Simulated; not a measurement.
# Cl6Cs2Ag2, LDA: a self-consistent calculation at fixed positions

Program: an electronic-structure code (development build), plane waves with its own PAW datasets. The cell is strained, with displaced atoms. It was generated, and needn't be a real material.

## Input

Lengths are in Å, energies in eV and positions fractional. Keys for the starting density, mixing and convergence are left out.

```yaml
crystal:
  lattice:
    - [0.120555, 7.404349, 0.097924]
    - [7.266816, 0.120555, 0.086805]
    - [3.628638, 3.689073, -5.208653]
  atoms:
    - { symbol: Cl, position: [0.207975, 0.232803, 0.999761] }
    - { symbol: Cl, position: [0.22659, 0.769035, 0.031916] }
    - { symbol: Cl, position: [0.797226, 0.761138, 0.011176] }
    - { symbol: Cl, position: [0.789526, 0.209575, 0.998162] }
    - { symbol: Cs, position: [0.788859, 0.257609, 0.480518] }
    - { symbol: Cs, position: [0.237206, 0.730071, 0.513217] }
    - { symbol: Ag, position: [0.523813, 0.514732, 0.975553] }
    - { symbol: Ag, position: [0.987671, 0.99272, 0.998105] }
    - { symbol: Cl, position: [0.312847, 0.296866, 0.408629] }
    - { symbol: Cl, position: [0.68062, 0.706775, 0.574546] }
kpoints:
  mp_grid: { grid: [3, 3, 4], shift: [0.5, 0.0, 0.0] }
magnetization:
  spin_polarized: false
scf:
  occupations: { method: methfessel_paxton, width: 0.045 }
  lower_state_search: "off"
hamiltonian:
  pseudopotentials: { kind: paw }
  xc: lda
basis:
  ecutwfc: 420
```

## Result

- Free energy: -32200.5230 eV per cell, -3220.0523 eV per atom (its zero depends on the PAW datasets)
- Energy extrapolated to zero smearing: -32200.5230 eV per cell
- Valence electrons: 98
- k-points at the start of the run: 19
- Spin: not polarised

Electrons near each atom are the smooth valence density's integral over a sphere (radii in Å: Cl 1.28, Cs 1.40, Ag 1.40). The spheres may overlap, only waves up to 11 Å⁻¹ are summed, and the values aren't ionic charges.

| Atom | Electrons |
|---|---|
| Cl 1 | 6.13 |
| Cl 2 | 6.16 |
| Cl 3 | 6.27 |
| Cl 4 | 6.32 |
| Cs 5 | 6.66 |
| Cs 6 | 6.66 |
| Ag 7 | 18.24 |
| Ag 8 | 18.48 |
| Cl 9 | 6.21 |
| Cl 10 | 6.32 |

Long-wave Fourier components of the smooth valence density, as its integral over the cell times exp(-iG·r), in electrons:

| h k l | d, Å | Re | Im |
|---|---|---|---|
| 1 0 0 | 6.144 | 3.00 | 3.31 |
| 0 1 0 | 6.058 | -1.24 | 2.48 |
| 1 0 1 | 5.993 | 2.59 | 0.99 |
| 0 1 1 | 5.926 | 1.81 | -0.31 |
| 0 0 1 | 5.298 | 33.0 | 0.49 |
| 1 1 1 | 5.269 | 32.4 | 1.17 |
| 1 -1 0 | 5.101 | 32.3 | 2.18 |
| 1 1 0 | 3.805 | 30.3 | -1.99 |
| 2 0 1 | 3.700 | 29.0 | 2.03 |
| 1 -1 -1 | 3.678 | 30.0 | -3.52 |
| 1 -1 1 | 3.672 | 28.6 | 1.66 |
| 1 1 2 | 3.671 | 28.7 | 1.07 |
| 0 2 1 | 3.631 | 28.7 | 1.72 |
| 1 0 -1 | 3.221 | 9.13 | 4.96 |

This state isn't known to be the ground state.
